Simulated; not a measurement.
# KF3Co, r2SCAN +U: a self-consistent calculation at fixed positions

Program: an electronic-structure code (development build), plane waves with its own PAW datasets. The cell is strained, with displaced atoms. It was generated, and needn't be a real material.

## Input

Lengths are in Å, energies in eV and positions fractional. Keys for the starting density, mixing and convergence are left out.

```yaml
crystal:
  lattice:
    - [4.150049, 0.031406, -0.003854]
    - [0.031406, 4.172208, -0.044027]
    - [-0.003854, -0.044027, 4.206929]
  atoms:
    - { symbol: K, position: [0.973432, 0.990516, 0.003762] }
    - { symbol: F, position: [0.029134, 0.507355, 0.499506] }
    - { symbol: F, position: [0.484489, 0.990195, 0.513821] }
    - { symbol: F, position: [0.500622, 0.524794, 0.014429] }
    - { symbol: Co, position: [0.502371, 0.52763, 0.517426], spin: 3.0 }
kpoints:
  mp_grid: { grid: [4, 4, 4], shift: [0.0, 0.0, 0.0] }
magnetization:
  spin_polarized: true
scf:
  occupations: { method: fermi_dirac }
hamiltonian:
  pseudopotentials: { kind: paw }
  xc: r2scan
  hubbard:
    projectors: all-electron-ortho-atomic
    sites: [{ species: Co, l: d, u_eff: 2.34 }]
basis:
  ecutwfc: 500
```

## Result

- Free energy: -9107.1114 eV per cell, -1821.4223 eV per atom (its zero depends on the PAW datasets)
- Energy extrapolated to zero smearing: -9107.1114 eV per cell
- Valence electrons: 47
- k-points at the start of the run: 36
- Spin: collinear
- Total spin moment of the cell: about 3.0 μB

Electrons near each atom are the smooth valence density's integral over a sphere (radii in Å: K 1.40, F 0.96, Co 1.39). The spheres may overlap, only waves up to 11 Å⁻¹ are summed, and the values aren't ionic charges. The spin moments are the program's own, from other spheres that don't overlap.

| Atom | Electrons | Spin moment, μB |
|---|---|---|
| K 1 | 7.81 | 0.00 |
| F 2 | 6.74 | 0.05 |
| F 3 | 6.74 | 0.05 |
| F 4 | 6.73 | 0.05 |
| Co 5 | 16.28 | 2.60 |

Eigenvalues of the Hubbard occupation matrices (spin up; spin down):

- Co 5 3d: 1.00 1.00 1.00 1.00 1.00; 0.03 0.07 0.08 1.00 1.00

Long-wave Fourier components of the smooth valence density, as its integral over the cell times exp(-iG·r), in electrons:

| h k l | d, Å | Re | Im |
|---|---|---|---|
| 0 0 1 | 4.206 | -13.9 | 1.34 |
| 0 1 0 | 4.171 | -13.7 | 4.47 |
| 1 0 0 | 4.150 | -14.1 | -0.47 |
| 0 1 -1 | 2.993 | 11.9 | -1.11 |
| 1 1 0 | 2.964 | 11.6 | -1.69 |
| 1 0 -1 | 2.956 | 11.7 | 3.67 |
| 1 0 1 | 2.952 | 11.7 | 0.75 |
| 0 1 1 | 2.931 | 11.4 | -2.02 |
| 1 -1 0 | 2.920 | 11.5 | 3.86 |
| 1 1 -1 | 2.442 | 7.07 | 1.60 |
| 1 -1 1 | 2.414 | 7.27 | -0.82 |
| 1 1 1 | 2.405 | 7.42 | 2.13 |
| 1 -1 -1 | 2.384 | 7.31 | -1.35 |
| 0 0 2 | 2.103 | 25.5 | -3.80 |

This state isn't known to be the ground state.
